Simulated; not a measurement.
# B2Ce2Rh6, PBE +U: a self-consistent calculation at fixed positions

Program: an electronic-structure code (development build), plane waves with its own PAW datasets. The cell matches entry 1511033 of the Crystallography Open Database, at 1.021 times its volume per atom.

## Input

Lengths are in Å, energies in eV and positions fractional. Keys for the starting density, mixing and convergence are left out.

```yaml
crystal:
  lattice:
    - [4.24215352, 4.24215352, 0.0]
    - [0.0, 4.24215352, 4.24215352]
    - [4.24215352, 0.0, 4.24215352]
  atoms:
    - { symbol: B, position: [0.25, 0.25, 0.25] }
    - { symbol: B, position: [0.75, 0.75, 0.75] }
    - { symbol: Ce, position: [0.0, 0.0, 0.0], spin: 1.0 }
    - { symbol: Ce, position: [0.5, 0.5, 0.5], spin: 1.0 }
    - { symbol: Rh, position: [0.0, 0.5, 0.0], spin: 1.0 }
    - { symbol: Rh, position: [0.5, 0.0, 0.5], spin: 1.0 }
    - { symbol: Rh, position: [0.0, 0.0, 0.5], spin: 1.0 }
    - { symbol: Rh, position: [0.5, 0.5, 0.0], spin: 1.0 }
    - { symbol: Rh, position: [0.0, 0.5, 0.5], spin: 1.0 }
    - { symbol: Rh, position: [0.5, 0.0, 0.0], spin: 1.0 }
kpoints:
  mp_grid: { grid: [4, 4, 4], shift: [0.0, 0.0, 0.0] }
magnetization:
  spin_polarized: true
scf:
  occupations: { method: fermi_dirac, width: 0.0705 }
hamiltonian:
  pseudopotentials: { kind: paw }
  xc: pbe
  hubbard:
    projectors: all-electron-ortho-atomic
    sites: [{ species: Rh, l: d, u_eff: 1.77 }]
basis:
  ecutwfc: 420
```

## Result

- Free energy: -51880.5348 eV per cell, -5188.0535 eV per atom (its zero depends on the PAW datasets)
- Energy extrapolated to zero smearing: -51880.4464 eV per cell
- Valence electrons: 132
- k-points at the start of the run: 8
- Spin: collinear
- Total spin moment of the cell: about -0.5 μB

Electrons near each atom are the smooth valence density's integral over a sphere (radii in Å: B 1.15, Ce 1.40, Rh 1.40). The spheres may overlap, only waves up to 11 Å⁻¹ are summed, and the values aren't ionic charges. The spin moments are the program's own, from other spheres that don't overlap.

| Atom | Electrons | Spin moment, μB |
|---|---|---|
| B 1 | 3.25 | 0.00 |
| B 2 | 3.25 | 0.00 |
| Ce 3 | 9.38 | -0.32 |
| Ce 4 | 9.38 | -0.32 |
| Rh 5 | 16.48 | 0.03 |
| Rh 6 | 16.48 | 0.03 |
| Rh 7 | 16.48 | 0.03 |
| Rh 8 | 16.48 | 0.03 |
| Rh 9 | 16.48 | 0.03 |
| Rh 10 | 16.48 | 0.03 |

Long-wave Fourier components of the smooth valence density, as its integral over the cell times exp(-iG·r), in electrons:

| h k l | d, Å | Re | Im |
|---|---|---|---|
| 0 1 1 | 4.242 | -16.4 | 0.00 |
| 1 0 1 | 4.242 | -16.4 | 0.00 |
| 1 1 0 | 4.242 | -16.4 | 0.00 |
| 0 1 -1 | 3.000 | -9.86 | 0.00 |
| 1 0 -1 | 3.000 | -9.86 | 0.00 |
| 1 1 2 | 3.000 | -9.86 | 0.00 |
| 1 2 1 | 3.000 | -9.86 | 0.00 |
| 1 -1 0 | 3.000 | -9.86 | 0.00 |
| 2 1 1 | 3.000 | -9.86 | 0.00 |
| 0 0 2 | 2.449 | 56.7 | 0.00 |
| 0 2 0 | 2.449 | 56.7 | 0.00 |
| 2 0 0 | 2.449 | 56.7 | 0.00 |
| 2 2 2 | 2.449 | 56.7 | 0.00 |
| 0 2 2 | 2.121 | 48.6 | 0.00 |

This state isn't known to be the ground state. An open f shell has many self-consistent states, and a run often ends in a higher one.
